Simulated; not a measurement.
# K2NaVCl6F, PBE: a self-consistent calculation at fixed positions

Program: an electronic-structure code (development build), plane waves with its own PAW datasets. The cell is a crystal's, with a point defect. It was generated, and needn't be a real material.

## Input

Lengths are in Å, energies in eV and positions fractional. Keys for the starting density, mixing and convergence are left out.

```yaml
crystal:
  lattice:
    - [0.012466, 5.187335, 5.195165]
    - [5.21987, -0.00468, 5.212312]
    - [5.245848, 5.230459, -0.030658]
  atoms:
    - { symbol: K, position: [0.256864, 0.241964, 0.248422] }
    - { symbol: K, position: [0.739679, 0.7688, 0.743552] }
    - { symbol: Na, position: [0.513946, 0.494867, 0.502423] }
    - { symbol: V, position: [0.978212, 0.031624, 0.995908] }
    - { symbol: Cl, position: [0.228118, 0.773413, 0.767128] }
    - { symbol: Cl, position: [0.769929, 0.23068, 0.785597] }
    - { symbol: Cl, position: [0.774732, 0.226995, 0.223505] }
    - { symbol: Cl, position: [0.248272, 0.765842, 0.217642] }
    - { symbol: Cl, position: [0.76794, 0.776304, 0.228145] }
    - { symbol: Cl, position: [0.234243, 0.259321, 0.742786] }
    - { symbol: F, position: [0.860616, 0.550292, 0.476949] }
kpoints:
  mp_grid: { grid: [3, 3, 3], shift: [0.5, 0.0, 0.5] }
magnetization:
  spin_polarized: false
scf:
  occupations: { method: fermi_dirac }
  lower_state_search: "off"
hamiltonian:
  pseudopotentials: { kind: paw }
  xc: pbe
basis:
  ecutwfc: 420
```

## Result

- Free energy: -14772.5534 eV per cell, -1342.9594 eV per atom (its zero depends on the PAW datasets)
- Energy extrapolated to zero smearing: -14772.4130 eV per cell
- Valence electrons: 89
- k-points at the start of the run: 14
- Spin: not polarised

Electrons near each atom are the smooth valence density's integral over a sphere (radii in Å: K 1.40, Na 1.40, V 1.40, Cl 1.28, F 0.96). The spheres may overlap, only waves up to 11 Å⁻¹ are summed, and the values aren't ionic charges.

| Atom | Electrons |
|---|---|
| K 1 | 7.77 |
| K 2 | 7.78 |
| Na 3 | 8.23 |
| V 4 | 12.17 |
| Cl 5 | 6.20 |
| Cl 6 | 6.29 |
| Cl 7 | 6.27 |
| Cl 8 | 6.20 |
| Cl 9 | 6.26 |
| Cl 10 | 6.20 |
| F 11 | 6.65 |

Long-wave Fourier components of the smooth valence density, as its integral over the cell times exp(-iG·r), in electrons:

| h k l | d, Å | Re | Im |
|---|---|---|---|
| 0 0 1 | 6.065 | 1.12 | -0.38 |
| 0 1 0 | 6.025 | 1.59 | -0.39 |
| 1 1 1 | 6.017 | 13.1 | 4.26 |
| 1 0 0 | 5.998 | 10.4 | 7.00 |
| 0 1 1 | 5.226 | 22.5 | -3.26 |
| 1 1 0 | 5.219 | 10.4 | -3.53 |
| 1 0 1 | 5.211 | 12.5 | -3.14 |
| 0 1 -1 | 3.704 | 25.1 | -3.70 |
| 1 1 2 | 3.704 | 16.1 | -4.11 |
| 1 0 -1 | 3.698 | 15.1 | -2.80 |
| 1 2 1 | 3.688 | 13.9 | -4.40 |
| 1 -1 0 | 3.677 | 16.6 | -1.12 |
| 2 1 1 | 3.671 | 19.5 | 7.36 |
| 0 1 2 | 3.162 | -4.96 | -1.28 |

This state isn't known to be the ground state.
